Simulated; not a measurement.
# TiAsNi, PBE +U with spin-orbit coupling: a self-consistent calculation at fixed positions

Program: an electronic-structure code (development build), plane waves with its own PAW datasets. The cell is a known structure type with other elements put in, then strained and with its atoms displaced. It was generated, and needn't be a real material.

## Input

Lengths are in Å, energies in eV and positions fractional. Keys for the starting density, mixing and convergence are left out.

```yaml
crystal:
  lattice:
    - [-0.008349, 2.676089, 2.742469]
    - [2.734793, -0.057806, 2.791927]
    - [2.632288, 2.623042, 0.044698]
  atoms:
    - { symbol: Ti, position: [0.18776, 0.285388, 0.250381], spin: 1, spin_axis: [0.7083, 0.70581, 0.01203] }
    - { symbol: As, position: [0.419125, 0.579602, 0.454772] }
    - { symbol: Ni, position: [0.979065, 0.954004, 0.039471], spin: 2, spin_axis: [0.7083, 0.70581, 0.01203] }
kpoints:
  mp_grid: { grid: [6, 6, 6], shift: [0.5, 0.0, 0.0] }
magnetization:
  noncollinear: true
  spin_orbit: true
scf:
  occupations: { method: methfessel_paxton, width: 0.0212 }
hamiltonian:
  pseudopotentials: { kind: paw_fr }
  xc: pbe
  hubbard:
    projectors: all-electron-ortho-atomic
    sites:
      - { species: Ni, l: d, u_eff: 4.72 }
      - { species: Ti, l: d, u_eff: 1.89 }
basis:
  ecutwfc: 420
```

## Result

- Free energy: -13191.1584 eV per cell, -4397.0528 eV per atom (its zero depends on the PAW datasets)
- Energy extrapolated to zero smearing: -13191.1584 eV per cell
- Valence electrons: 45
- k-points at the start of the run: 216
- Spin: spinor wavefunctions, with every site's spin moment under 0.01 μB

Electrons near each atom are the smooth valence density's integral over a sphere (radii in Å: Ti 1.40, As 1.40, Ni 1.38). The spheres may overlap, only waves up to 11 Å⁻¹ are summed, and the values aren't ionic charges.

| Atom | Electrons |
|---|---|
| Ti 1 | 11.93 |
| As 2 | 14.87 |
| Ni 3 | 18.38 |

Eigenvalues of the Hubbard occupation matrices (spin and orbital together):

- Ti 1 3d: 0.19 0.19 0.20 0.20 0.39 0.39 0.41 0.41 0.42 0.42
- Ni 3 3d: 0.89 0.89 0.89 0.89 0.90 0.90 0.92 0.92 0.93 0.93

Long-wave Fourier components of the smooth valence density, as its integral over the cell times exp(-iG·r), in electrons:

| h k l | d, Å | Re | Im |
|---|---|---|---|
| 0 1 0 | 3.202 | 2.63 | 1.58 |
| 1 0 0 | 3.126 | 7.68 | -10.2 |
| 1 1 1 | 3.111 | 2.61 | 6.84 |
| 0 0 1 | 3.043 | 3.58 | -13.7 |
| 1 1 0 | 2.744 | 14.7 | 4.30 |
| 0 1 1 | 2.685 | 15.5 | 0.03 |
| 1 0 1 | 2.677 | 13.2 | 2.58 |
| 1 2 1 | 1.953 | 20.7 | 2.92 |
| 1 -1 0 | 1.936 | 17.6 | 6.88 |
| 0 1 -1 | 1.917 | 18.0 | -0.61 |
| 2 1 1 | 1.915 | 18.3 | 10.4 |
| 1 0 -1 | 1.887 | 20.1 | 6.94 |
| 1 1 2 | 1.858 | 19.7 | 3.58 |
| 1 2 0 | 1.670 | 1.84 | 12.1 |

This state isn't known to be the ground state.
